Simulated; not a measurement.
# Au12In4, PBE: a self-consistent calculation at fixed positions

Program: an electronic-structure code (development build), plane waves with its own PAW datasets. The cell is a known structure type with other elements put in, then strained and with its atoms displaced. It was generated, and needn't be a real material.

## Input

Lengths are in Å, energies in eV and positions fractional. Keys for the starting density, mixing and convergence are left out.

```yaml
crystal:
  lattice:
    - [0.153384, 5.868226, -0.030753]
    - [8.633871, -2.705478, 0.068844]
    - [-0.035927, 0.030803, -5.92396]
  atoms:
    - { symbol: Au, position: [0.50758, 0.50472, 0.744791] }
    - { symbol: Au, position: [0.996177, 0.498295, 0.259457] }
    - { symbol: Au, position: [0.50908, 0.502484, 0.250404] }
    - { symbol: Au, position: [0.004454, 0.498226, 0.749569] }
    - { symbol: In, position: [0.360356, 0.728247, 0.996048] }
    - { symbol: In, position: [0.142406, 0.273363, 0.50653] }
    - { symbol: In, position: [0.639303, 0.27202, 0.001327] }
    - { symbol: In, position: [0.858294, 0.726055, 0.495485] }
    - { symbol: Au, position: [0.173333, 0.330262, 0.003498] }
    - { symbol: Au, position: [0.329479, 0.661491, 0.510578] }
    - { symbol: Au, position: [0.835226, 0.674385, 0.997954] }
    - { symbol: Au, position: [0.66734, 0.33619, 0.502279] }
    - { symbol: Au, position: [0.181417, 0.987998, 0.693248] }
    - { symbol: Au, position: [0.316069, 0.003366, 0.188797] }
    - { symbol: Au, position: [0.815873, 0.998707, 0.300734] }
    - { symbol: Au, position: [0.69218, 0.998952, 0.820377] }
kpoints:
  mp_grid: { grid: [3, 2, 3], shift: [0.0, 0.0, 0.5] }
magnetization:
  spin_polarized: false
scf:
  occupations: { method: fermi_dirac }
  lower_state_search: "off"
hamiltonian:
  pseudopotentials: { kind: paw }
  xc: pbe
basis:
  ecutwfc: 420
```

## Result

- Free energy: -180177.6526 eV per cell, -11261.1033 eV per atom (its zero depends on the PAW datasets)
- Energy extrapolated to zero smearing: -180177.5685 eV per cell
- Valence electrons: 280
- k-points at the start of the run: 10
- Spin: not polarised

Electrons near each atom are the smooth valence density's integral over a sphere (radii in Å: Au 1.40, In 1.40). The spheres may overlap, only waves up to 11 Å⁻¹ are summed, and the values aren't ionic charges.

| Atom | Electrons |
|---|---|
| Au 1 | 18.39 |
| Au 2 | 18.30 |
| Au 3 | 18.33 |
| Au 4 | 18.33 |
| In 5 | 11.50 |
| In 6 | 11.49 |
| In 7 | 11.51 |
| In 8 | 11.53 |
| Au 9 | 18.11 |
| Au 10 | 18.25 |
| Au 11 | 18.12 |
| Au 12 | 18.24 |
| Au 13 | 17.68 |
| Au 14 | 17.70 |
| Au 15 | 17.69 |
| Au 16 | 17.71 |

Long-wave Fourier components of the smooth valence density, as its integral over the cell times exp(-iG·r), in electrons:

| h k l | d, Å | Re | Im |
|---|---|---|---|
| 0 1 0 | 8.701 | -42.1 | 1.75 |
| 0 0 1 | 5.923 | 0.77 | 0.93 |
| 1 0 0 | 5.646 | 0.74 | 1.45 |
| 1 -1 0 | 5.469 | 2.14 | -1.08 |
| 0 1 -1 | 4.925 | 7.94 | 1.06 |
| 0 1 1 | 4.868 | 3.15 | -1.42 |
| 0 2 0 | 4.351 | 51.7 | 1.60 |
| 1 1 0 | 4.236 | 1.07 | 0.31 |
| 1 0 1 | 4.100 | -2.00 | 1.25 |
| 1 0 -1 | 4.074 | -6.51 | 0.68 |
| 1 -1 1 | 4.047 | -4.31 | 0.29 |
| 1 -2 0 | 4.019 | -0.20 | -1.18 |
| 1 -1 -1 | 3.990 | -1.44 | 2.30 |
| 0 2 -1 | 3.528 | -1.16 | 1.04 |

This state isn't known to be the ground state.
